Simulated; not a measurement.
# Sn2Li2Pd4, r2SCAN: a self-consistent calculation at fixed positions

Program: an electronic-structure code (development build), plane waves with its own PAW datasets. The cell is a slab in vacuum. It was generated, and needn't be a real material.

## Input

Lengths are in Å, energies in eV and positions fractional. Keys for the starting density, mixing and convergence are left out.

```yaml
crystal:
  lattice:
    - [4.428566, 0.0, 0.0]
    - [2.377428, 3.874649, 0.0]
    - [0.0, 0.0, 23.02147129]
  atoms:
    - { symbol: Sn, position: [0.883036, 0.913148, 0.4057114] }
    - { symbol: Sn, position: [0.610024, 0.554686, 0.55641478] }
    - { symbol: Li, position: [0.254982, 0.211731, 0.47852249] }
    - { symbol: Li, position: [0.933416, 0.874772, 0.63077946] }
    - { symbol: Pd, position: [0.52409, 0.551577, 0.43977432] }
    - { symbol: Pd, position: [0.249049, 0.2159, 0.60225817] }
    - { symbol: Pd, position: [0.217036, 0.188574, 0.36922054] }
    - { symbol: Pd, position: [0.923479, 0.883461, 0.52133056] }
kpoints:
  mp_grid: { grid: [5, 5, 1], shift: [0.5, 0.5, 0.0] }
magnetization:
  spin_polarized: false
scf:
  occupations: { method: fermi_dirac }
  lower_state_search: "off"
hamiltonian:
  pseudopotentials: { kind: paw }
  xc: r2scan
efield:
  axis: 3
  dipole_correction: true
basis:
  ecutwfc: 500
```

## Result

- Free energy: -40432.8017 eV per cell, -5054.1002 eV per atom (its zero depends on the PAW datasets)
- Energy extrapolated to zero smearing: -40432.7551 eV per cell
- Valence electrons: 106
- k-points at the start of the run: 13
- Spin: not polarised

Electrons near each atom are the smooth valence density's integral over a sphere (radii in Å: Sn 1.40, Li 1.40, Pd 1.40). The spheres may overlap, only waves up to 11 Å⁻¹ are summed, and the values aren't ionic charges.

| Atom | Electrons |
|---|---|
| Sn 1 | 12.46 |
| Sn 2 | 12.39 |
| Li 3 | 3.02 |
| Li 4 | 2.72 |
| Pd 5 | 17.42 |
| Pd 6 | 17.30 |
| Pd 7 | 17.27 |
| Pd 8 | 17.43 |

Long-wave Fourier components of the smooth valence density, as its integral over the cell times exp(-iG·r), in electrons:

| h k l | d, Å | Re | Im |
|---|---|---|---|
| 0 0 1 | 23.021 | -90.2 | -7.76 |
| 0 0 2 | 11.511 | 50.9 | 9.59 |
| 0 0 3 | 7.674 | -7.55 | -4.05 |
| 0 0 4 | 5.755 | -21.5 | -4.99 |
| 0 0 5 | 4.604 | 28.7 | 11.6 |
| 1 1 0 | 3.914 | -1.31 | -1.75 |
| 0 1 0 | 3.875 | 6.37 | -4.85 |
| 1 1 1 | 3.859 | -4.17 | -2.64 |
| 1 1 -1 | 3.859 | -1.95 | 2.62 |
| 0 0 6 | 3.837 | -19.1 | -12.3 |
| 0 1 1 | 3.821 | -4.12 | -2.71 |
| 0 1 -1 | 3.821 | -3.19 | 2.77 |
| 1 0 0 | 3.775 | 2.94 | -7.23 |
| 1 0 1 | 3.725 | -2.61 | 1.62 |

This state isn't known to be the ground state.
